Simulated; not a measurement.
# In2AgTe4, r2SCAN with spin-orbit coupling: a self-consistent calculation at fixed positions

Program: an electronic-structure code (development build), plane waves with its own PAW datasets. The cell is a known structure type with other elements put in, then strained and with its atoms displaced. It was generated, and needn't be a real material.

## Input

Lengths are in Å, energies in eV and positions fractional. Keys for the starting density, mixing and convergence are left out.

```yaml
crystal:
  lattice:
    - [-0.031917, 6.278447, -0.10167]
    - [6.127329, -0.031917, 0.113229]
    - [2.934514, 3.224902, -6.2045]
  atoms:
    - { symbol: In, position: [0.51809, 0.480021, 0.992765] }
    - { symbol: In, position: [0.732547, 0.272714, 0.506033] }
    - { symbol: Ag, position: [0.018534, 0.024064, 0.993504] }
    - { symbol: Te, position: [0.370085, 0.36646, 0.754624] }
    - { symbol: Te, position: [0.644839, 0.11978, 0.192187] }
    - { symbol: Te, position: [0.871977, 0.92448, 0.735973] }
    - { symbol: Te, position: [0.125289, 0.639392, 0.280976] }
kpoints:
  mp_grid: { grid: [3, 3, 3], shift: [0.0, 0.5, 0.0] }
magnetization:
  noncollinear: true
  spin_orbit: true
scf:
  occupations: { method: fermi_dirac }
hamiltonian:
  pseudopotentials: { kind: paw_fr }
  xc: r2scan
basis:
  ecutwfc: 500
```

## Result

- Free energy: -46734.4480 eV per cell, -6676.3497 eV per atom (its zero depends on the PAW datasets)
- Energy extrapolated to zero smearing: -46734.3814 eV per cell
- Valence electrons: 109
- k-points at the start of the run: 14
- Spin: spinor wavefunctions, with every site's spin moment under 0.01 μB

Electrons near each atom are the smooth valence density's integral over a sphere (radii in Å: In 1.40, Ag 1.40, Te 1.40). The spheres may overlap, only waves up to 11 Å⁻¹ are summed, and the values aren't ionic charges.

| Atom | Electrons |
|---|---|
| In 1 | 11.55 |
| In 2 | 11.62 |
| Ag 3 | 18.36 |
| Te 4 | 14.38 |
| Te 5 | 14.29 |
| Te 6 | 14.16 |
| Te 7 | 14.10 |

Long-wave Fourier components of the smooth valence density, as its integral over the cell times exp(-iG·r), in electrons:

| h k l | d, Å | Re | Im |
|---|---|---|---|
| 0 0 1 | 6.205 | 18.4 | 2.72 |
| 1 0 1 | 5.675 | 1.55 | -8.28 |
| 0 1 0 | 5.573 | 8.47 | -17.1 |
| 1 0 0 | 5.529 | 6.09 | 10.8 |
| 0 1 1 | 5.414 | 17.0 | 2.93 |
| 1 -1 0 | 4.404 | 14.9 | 0.32 |
| 1 1 1 | 4.362 | 14.3 | -0.63 |
| 1 -1 1 | 3.677 | 26.4 | 43.9 |
| 1 1 0 | 3.575 | 35.0 | 38.6 |
| 1 1 2 | 3.563 | 31.4 | -42.4 |
| 1 -1 -1 | 3.511 | 30.6 | -40.5 |
| 1 0 2 | 3.506 | 13.4 | 14.4 |
| 0 1 -1 | 3.487 | 4.87 | -1.57 |
| 1 0 -1 | 3.404 | 1.46 | -4.26 |

This state isn't known to be the ground state.
